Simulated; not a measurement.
# Gd5Pb5Au5, PBEsol: a self-consistent calculation at fixed positions

Program: an electronic-structure code (development build), plane waves with its own PAW datasets. The cell is a slab in vacuum. It was generated, and needn't be a real material.

## Input

Lengths are in Å, energies in eV and positions fractional. Keys for the starting density, mixing and convergence are left out.

```yaml
crystal:
  lattice:
    - [4.754213, 0.0, 0.0]
    - [-2.295971, 4.254043, 0.0]
    - [0.0, 0.0, 32.940479]
  atoms:
    - { symbol: Gd, position: [0.723301, 0.213112, 0.095236] }
    - { symbol: Gd, position: [0.991026, 0.907134, 0.210609] }
    - { symbol: Gd, position: [0.353208, 0.522382, 0.345753] }
    - { symbol: Gd, position: [0.667787, 0.336791, 0.465185] }
    - { symbol: Gd, position: [0.02372, 0.862448, 0.583544] }
    - { symbol: Pb, position: [0.023777, 0.893552, 0.034423] }
    - { symbol: Pb, position: [0.453822, 0.591481, 0.143827] }
    - { symbol: Pb, position: [0.663535, 0.249948, 0.280379] }
    - { symbol: Pb, position: [0.003713, 0.888332, 0.404403] }
    - { symbol: Pb, position: [0.382256, 0.607918, 0.534937] }
    - { symbol: Au, position: [0.374539, 0.594087, 0.061648] }
    - { symbol: Au, position: [0.808892, 0.32575, 0.179939] }
    - { symbol: Au, position: [0.990407, 0.895887, 0.308403] }
    - { symbol: Au, position: [0.307585, 0.545317, 0.44018] }
    - { symbol: Au, position: [0.666353, 0.317198, 0.551498] }
kpoints:
  mp_grid: { grid: [4, 4, 1], shift: [0.5, 0.5, 0.0] }
magnetization:
  spin_polarized: false
scf:
  occupations: { method: fermi_dirac, width: 0.1379 }
  lower_state_search: "off"
hamiltonian:
  pseudopotentials: { kind: paw }
  xc: pbesol
basis:
  ecutwfc: 420
```

## Result

- Free energy: -169920.7675 eV per cell, -11328.0512 eV per atom (its zero depends on the PAW datasets)
- Energy extrapolated to zero smearing: -169917.4653 eV per cell
- Valence electrons: 255
- k-points at the start of the run: 8
- Spin: not polarised

Electrons near each atom are the smooth valence density's integral over a sphere (radii in Å: Gd 1.40, Pb 1.40, Au 1.40). The spheres may overlap, only waves up to 11 Å⁻¹ are summed, and the values aren't ionic charges.

| Atom | Electrons |
|---|---|
| Gd 1 | 15.92 |
| Gd 2 | 15.88 |
| Gd 3 | 15.81 |
| Gd 4 | 16.03 |
| Gd 5 | 15.97 |
| Pb 6 | 12.02 |
| Pb 7 | 12.19 |
| Pb 8 | 12.06 |
| Pb 9 | 12.11 |
| Pb 10 | 12.32 |
| Au 11 | 17.95 |
| Au 12 | 18.00 |
| Au 13 | 17.89 |
| Au 14 | 18.01 |
| Au 15 | 18.15 |

Long-wave Fourier components of the smooth valence density, as the integral over the cell of the density times exp(-iG·r), in electrons:

| h k l | d, Å | Re | Im |
|---|---|---|---|
| 0 0 1 | 32.941 | -46.1 | -112 |
| 0 0 2 | 16.470 | 39.3 | -36.5 |
| 0 0 3 | 10.980 | -26.3 | -13.9 |
| 0 0 4 | 8.235 | -3.18 | -41.4 |
| 0 0 5 | 6.588 | 0.79 | 4.72 |
| 0 0 6 | 5.490 | -17.6 | -17.7 |
| 0 0 7 | 4.706 | 21.8 | -37.2 |
| 0 1 0 | 4.254 | -25.8 | 3.94 |
| 0 1 1 | 4.219 | 13.5 | 6.09 |
| 0 1 -1 | 4.219 | 18.8 | -6.11 |
| 1 0 0 | 4.184 | 4.21 | 13.2 |
| 1 0 1 | 4.150 | 13.9 | -3.06 |
| 1 0 -1 | 4.150 | -6.32 | 14.8 |
| 0 1 2 | 4.119 | -38.9 | 4.40 |

This state isn't known to be the ground state. Spin polarisation was switched off, and a magnetic state may lie much lower.
